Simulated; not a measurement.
# SnMnCo2, PBE: a self-consistent calculation at fixed positions

Program: an electronic-structure code (development build), plane waves with its own PAW datasets. The cell is a known structure type with other elements put in, at an estimated volume. It was generated, and needn't be a real material.

## Input

Lengths are in Å, energies in eV and positions fractional. Keys for the starting density, mixing and convergence are left out.

```yaml
crystal:
  lattice:
    - [0.0, 3.014043, 3.014043]
    - [3.014043, 0.0, 3.014043]
    - [3.014043, 3.014043, 0.0]
  atoms:
    - { symbol: Sn, position: [0.5, 0.5, 0.5] }
    - { symbol: Mn, position: [0.0, 0.0, 0.0] }
    - { symbol: Co, position: [0.25, 0.25, 0.25] }
    - { symbol: Co, position: [0.75, 0.75, 0.75] }
kpoints:
  mp_grid: { grid: [5, 5, 5], shift: [0.0, 0.0, 0.0] }
magnetization:
  spin_polarized: false
scf:
  occupations: { method: fermi_dirac }
  lower_state_search: "off"
hamiltonian:
  pseudopotentials: { kind: paw }
  xc: pbe
basis:
  ecutwfc: 420
```

## Result

- Free energy: -20174.0584 eV per cell, -5043.5146 eV per atom (its zero depends on the PAW datasets)
- Energy extrapolated to zero smearing: -20173.8422 eV per cell
- Valence electrons: 63
- k-points at the start of the run: 10
- Spin: not polarised

Electrons near each atom are the smooth valence density's integral over a sphere (radii in Å: Sn 1.40, Mn 1.40, Co 1.39). The spheres may overlap, only waves up to 11 Å⁻¹ are summed, and the values aren't ionic charges.

| Atom | Electrons |
|---|---|
| Sn 1 | 12.63 |
| Mn 2 | 14.59 |
| Co 3 | 16.81 |
| Co 4 | 16.81 |

Long-wave Fourier components of the smooth valence density, as its integral over the cell times exp(-iG·r), in electrons:

| h k l | d, Å | Re | Im |
|---|---|---|---|
| 0 0 1 | 3.480 | 2.15 | 0.00 |
| 0 1 0 | 3.480 | 2.15 | 0.00 |
| 1 0 0 | 3.480 | 2.15 | 0.00 |
| 1 1 1 | 3.480 | 2.15 | 0.00 |
| 0 1 1 | 3.014 | -6.70 | 0.00 |
| 1 0 1 | 3.014 | -6.70 | 0.00 |
| 1 1 0 | 3.014 | -6.70 | 0.00 |
| 1 2 1 | 2.131 | 33.7 | 0.00 |
| 2 1 1 | 2.131 | 33.7 | 0.00 |
| 0 1 -1 | 2.131 | 33.7 | 0.00 |
| 1 0 -1 | 2.131 | 33.7 | 0.00 |
| 1 1 2 | 2.131 | 33.7 | 0.00 |
| 1 -1 0 | 2.131 | 33.7 | 0.00 |
| 0 1 2 | 1.817 | 2.16 | 0.00 |

This state isn't known to be the ground state.
